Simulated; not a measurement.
# Au4Pb2O4, PBE: a self-consistent calculation at fixed positions

Program: an electronic-structure code (development build), plane waves with its own PAW datasets. The cell is a known structure type with other elements put in, then strained and with its atoms displaced. It was generated, and needn't be a real material.

## Input

Lengths are in Å, energies in eV and positions fractional. Keys for the starting density, mixing and convergence are left out.

```yaml
crystal:
  lattice:
    - [4.151233, 4.090441, 0.010923]
    - [4.315107, -4.252992, 0.016407]
    - [4.178971, -0.07759, -4.467766]
  atoms:
    - { symbol: Au, position: [0.011803, 0.016581, 0.989712] }
    - { symbol: Au, position: [0.036634, 0.033179, 0.477575] }
    - { symbol: Pb, position: [0.344434, 0.632612, 0.750188] }
    - { symbol: Pb, position: [0.622135, 0.367489, 0.234337] }
    - { symbol: O, position: [0.366353, 0.971982, 0.826178] }
    - { symbol: O, position: [0.028959, 0.682466, 0.701453] }
    - { symbol: O, position: [0.691167, 0.011444, 0.166223] }
    - { symbol: O, position: [0.961713, 0.382752, 0.270323] }
    - { symbol: Au, position: [0.503559, 0.981301, 0.036095] }
    - { symbol: Au, position: [0.996867, 0.468541, 0.505769] }
kpoints:
  mp_grid: { grid: [4, 4, 4], shift: [0.0, 0.0, 0.5] }
magnetization:
  spin_polarized: false
scf:
  occupations: { method: fermi_dirac }
  lower_state_search: "off"
hamiltonian:
  pseudopotentials: { kind: paw }
  xc: pbe
basis:
  ecutwfc: 420
```

## Result

- Free energy: -78666.7113 eV per cell, -7866.6711 eV per atom (its zero depends on the PAW datasets)
- Energy extrapolated to zero smearing: -78666.7087 eV per cell
- Valence electrons: 128
- k-points at the start of the run: 32
- Spin: not polarised

Electrons near each atom are the smooth valence density's integral over a sphere (radii in Å: Au 1.40, Pb 1.40, O 0.95). The spheres may overlap, only waves up to 11 Å⁻¹ are summed, and the values aren't ionic charges.

| Atom | Electrons |
|---|---|
| Au 1 | 19.06 |
| Au 2 | 18.29 |
| Pb 3 | 12.13 |
| Pb 4 | 12.00 |
| O 5 | 5.87 |
| O 6 | 5.82 |
| O 7 | 6.34 |
| O 8 | 5.85 |
| Au 9 | 19.05 |
| Au 10 | 18.19 |

Long-wave Fourier components of the smooth valence density, as its integral over the cell times exp(-iG·r), in electrons:

| h k l | d, Å | Re | Im |
|---|---|---|---|
| 0 1 0 | 5.046 | 21.3 | -4.30 |
| 0 1 1 | 4.992 | 11.5 | 1.59 |
| 1 0 0 | 4.907 | 22.1 | -4.26 |
| 1 0 1 | 4.864 | -10.2 | 6.83 |
| 0 0 1 | 4.481 | 3.51 | -3.95 |
| 1 1 1 | 4.230 | -1.42 | 7.29 |
| 1 -1 0 | 4.169 | -15.8 | 4.15 |
| 1 1 0 | 3.100 | 7.01 | -8.26 |
| 1 -1 1 | 3.054 | -4.38 | 0.70 |
| 1 1 2 | 3.053 | 1.03 | -3.70 |
| 1 -1 -1 | 3.051 | 2.29 | 1.18 |
| 0 2 1 | 3.029 | 26.5 | -4.27 |
| 2 0 1 | 2.913 | -20.0 | -0.94 |
| 0 1 -1 | 2.692 | 41.7 | 5.41 |

This state isn't known to be the ground state.
